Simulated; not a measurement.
# Os2O4, r2SCAN +U: a self-consistent calculation at fixed positions

Program: an electronic-structure code (development build), plane waves with its own PAW datasets. The cell is a known structure type with other elements put in, at an estimated volume. It was generated, and needn't be a real material.

## Input

Lengths are in Å, energies in eV and positions fractional. Keys for the starting density, mixing and convergence are left out.

```yaml
crystal:
  lattice:
    - [4.58762131, 0.0, 0.0]
    - [0.0, 4.58762131, 0.0]
    - [0.0, 0.0, 3.01568056]
  atoms:
    - { symbol: Os, position: [0.0, 0.0, 0.0], spin: 4.0 }
    - { symbol: Os, position: [0.5, 0.5, 0.5], spin: 4.0 }
    - { symbol: O, position: [0.304, 0.304, 0.0] }
    - { symbol: O, position: [0.696, 0.696, 0.0] }
    - { symbol: O, position: [0.804, 0.196, 0.5] }
    - { symbol: O, position: [0.196, 0.804, 0.5] }
kpoints:
  mp_grid: { grid: [4, 4, 6], shift: [0.5, 0.5, 0.0] }
magnetization:
  spin_polarized: true
scf:
  occupations: { method: gaussian, width: 0.0688 }
hamiltonian:
  pseudopotentials: { kind: paw }
  xc: r2scan
  hubbard:
    projectors: all-electron-ortho-atomic
    sites: [{ species: Os, l: d, u_eff: 2.96 }]
basis:
  ecutwfc: 500
```

## Result

- Free energy: -25060.5374 eV per cell, -4176.7562 eV per atom (its zero depends on the PAW datasets)
- Energy extrapolated to zero smearing: -25060.5374 eV per cell
- Valence electrons: 56
- k-points at the start of the run: 48 (the crystal's symmetry wasn't imposed)
- Spin: collinear
- Total spin moment of the cell: about 0.0 μB

Electrons near each atom are the smooth valence density's integral over a sphere (radii in Å: Os 1.40, O 0.95). The spheres may overlap, only waves up to 11 Å⁻¹ are summed, and the values aren't ionic charges. The spin moments are the program's own, from other spheres that don't overlap.

| Atom | Electrons | Spin moment, μB |
|---|---|---|
| Os 1 | 15.49 | -0.93 |
| Os 2 | 15.49 | 0.93 |
| O 3 | 5.88 | 0.03 |
| O 4 | 5.88 | 0.03 |
| O 5 | 5.88 | -0.03 |
| O 6 | 5.88 | -0.03 |

Long-wave Fourier components of the smooth valence density, as its integral over the cell times exp(-iG·r), in electrons:

| h k l | d, Å | Re | Im |
|---|---|---|---|
| 1 1 0 | 3.244 | 21.2 | 0.00 |
| 1 -1 0 | 3.244 | 21.2 | 0.00 |
| 0 1 1 | 2.520 | 9.50 | 0.00 |
| 0 1 -1 | 2.520 | 9.50 | 0.00 |
| 1 0 1 | 2.520 | 9.50 | 0.00 |
| 1 0 -1 | 2.520 | 9.50 | 0.00 |
| 0 2 0 | 2.294 | 1.92 | 0.00 |
| 2 0 0 | 2.294 | 1.92 | 0.00 |
| 1 1 1 | 2.209 | -12.1 | 0.00 |
| 1 1 -1 | 2.209 | -12.1 | 0.00 |
| 1 -1 1 | 2.209 | 12.1 | 0.00 |
| 1 -1 -1 | 2.209 | 12.1 | 0.00 |
| 1 2 0 | 2.052 | 7.67 | 0.00 |
| 1 -2 0 | 2.052 | -7.67 | 0.00 |

This state isn't known to be the ground state.
